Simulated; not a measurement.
# La2Se2, PBEsol: a self-consistent calculation at fixed positions

Program: an electronic-structure code (development build), plane waves with its own PAW datasets. The cell is a known structure type with other elements put in, at an estimated volume. It was generated, and needn't be a real material.

## Input

Lengths are in Å, energies in eV and positions fractional. Keys for the starting density, mixing and convergence are left out.

```yaml
crystal:
  lattice:
    - [0.0, 0.0, 5.138272]
    - [3.433371, -4.721377, 2.569136]
    - [3.433371, 4.721377, -2.569136]
  atoms:
    - { symbol: La, position: [0.7187, 0.7813, 0.2187] }
    - { symbol: La, position: [0.2813, 0.2187, 0.7813] }
    - { symbol: Se, position: [0.0, 0.1505, 0.1505] }
    - { symbol: Se, position: [0.0, 0.8495, 0.8495] }
kpoints:
  mp_grid: { grid: [4, 3, 3], shift: [0.0, 0.0, 0.0] }
magnetization:
  spin_polarized: false
scf:
  occupations: { method: methfessel_paxton, width: 0.0104 }
  lower_state_search: "off"
hamiltonian:
  pseudopotentials: { kind: paw }
  xc: pbesol
basis:
  ecutwfc: 420
```

## Result

- Free energy: -23171.2800 eV per cell, -5792.8200 eV per atom (its zero depends on the PAW datasets)
- Energy extrapolated to zero smearing: -23171.2799 eV per cell
- Valence electrons: 54
- k-points at the start of the run: 14
- Spin: not polarised

Electrons near each atom are the smooth valence density's integral over a sphere (radii in Å: La 1.40, Se 1.40). The spheres may overlap, only waves up to 11 Å⁻¹ are summed, and the values aren't ionic charges.

| Atom | Electrons |
|---|---|
| La 1 | 8.06 |
| La 2 | 8.06 |
| Se 3 | 15.27 |
| Se 4 | 15.27 |

Long-wave Fourier components of the smooth valence density, as its integral over the cell times exp(-iG·r), in electrons:

| h k l | d, Å | Re | Im |
|---|---|---|---|
| 0 0 1 | 5.554 | 19.4 | 0.00 |
| 0 1 0 | 5.554 | 19.4 | 0.00 |
| 0 1 -1 | 4.721 | 14.3 | 0.00 |
| 1 0 0 | 4.513 | 23.8 | 0.00 |
| 1 1 -1 | 4.513 | 23.8 | 0.00 |
| 1 0 -1 | 4.114 | 3.07 | 0.00 |
| 1 1 0 | 4.114 | 3.07 | 0.00 |
| 0 1 1 | 3.433 | 2.17 | 0.00 |
| 1 0 1 | 3.102 | 20.6 | 0.00 |
| 1 1 -2 | 3.102 | 20.6 | 0.00 |
| 1 2 -1 | 3.102 | 20.6 | 0.00 |
| 1 -1 0 | 3.102 | 20.6 | 0.00 |
| 0 1 -2 | 2.861 | 8.12 | 0.00 |
| 0 2 -1 | 2.861 | 8.12 | 0.00 |

This state isn't known to be the ground state.
